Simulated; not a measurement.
# RbBr2H3Ba2, r2SCAN: a self-consistent calculation at fixed positions

Program: an electronic-structure code (development build), plane waves with its own PAW datasets. The cell is a stack of two films. It was generated, and needn't be a real material.

## Input

Lengths are in Å, energies in eV and positions fractional. Keys for the starting density, mixing and convergence are left out.

```yaml
crystal:
  lattice:
    - [4.775645, 0.044945, -0.161194]
    - [2.426746, 3.993607, -0.098568]
    - [-0.409032, -0.052655, 11.922398]
  atoms:
    - { symbol: Rb, position: [0.64164, 0.517552, 0.087292] }
    - { symbol: Br, position: [0.30775, 0.172222, 0.277622] }
    - { symbol: Br, position: [0.250421, 0.129001, 0.486097] }
    - { symbol: H, position: [0.594829, 0.485731, 0.863254] }
    - { symbol: H, position: [0.948737, 0.775271, 0.695877] }
    - { symbol: H, position: [0.288351, 0.135952, 0.784744] }
    - { symbol: Ba, position: [0.635374, 0.428296, 0.664062] }
    - { symbol: Ba, position: [0.958537, 0.811545, 0.893506] }
kpoints:
  mp_grid: { grid: [5, 5, 2], shift: [0.0, 0.0, 0.0] }
magnetization:
  spin_polarized: false
scf:
  occupations: { method: fermi_dirac, width: 0.1329 }
  lower_state_search: "off"
hamiltonian:
  pseudopotentials: { kind: paw }
  xc: r2scan
basis:
  ecutwfc: 500
```

## Result

- Free energy: -20845.9367 eV per cell, -2605.7421 eV per atom (its zero depends on the PAW datasets)
- Energy extrapolated to zero smearing: -20845.9115 eV per cell
- Valence electrons: 46
- k-points at the start of the run: 26
- Spin: not polarised

Electrons near each atom are the smooth valence density's integral over a sphere (radii in Å: Rb 1.40, Br 1.40, H 0.66, Ba 1.40). The spheres may overlap, only waves up to 11 Å⁻¹ are summed, and the values aren't ionic charges.

| Atom | Electrons |
|---|---|
| Rb 1 | 7.48 |
| Br 2 | 6.06 |
| Br 3 | 6.12 |
| H 4 | 0.67 |
| H 5 | 0.66 |
| H 6 | 0.59 |
| Ba 7 | 7.34 |
| Ba 8 | 7.38 |

Long-wave Fourier components of the smooth valence density, as its integral over the cell times exp(-iG·r), in electrons:

| h k l | d, Å | Re | Im |
|---|---|---|---|
| 0 0 1 | 11.902 | 2.23 | 4.63 |
| 0 0 2 | 5.951 | -0.35 | -1.88 |
| 1 1 0 | 4.121 | 0.80 | -5.15 |
| 1 0 0 | 4.053 | -3.62 | 1.07 |
| 1 1 -1 | 3.972 | 9.54 | -3.72 |
| 0 1 0 | 3.970 | -3.40 | -3.65 |
| 0 0 3 | 3.967 | -0.24 | 1.47 |
| 1 0 -1 | 3.901 | 7.73 | 4.08 |
| 1 1 1 | 3.821 | 0.11 | 9.77 |
| 1 0 1 | 3.776 | -3.88 | 10.6 |
| 0 1 -1 | 3.776 | 0.04 | 9.91 |
| 0 1 1 | 3.757 | -9.00 | 5.99 |
| 1 1 -2 | 3.492 | 8.64 | 3.84 |
| 1 0 -2 | 3.437 | -5.01 | -6.87 |

This state isn't known to be the ground state.
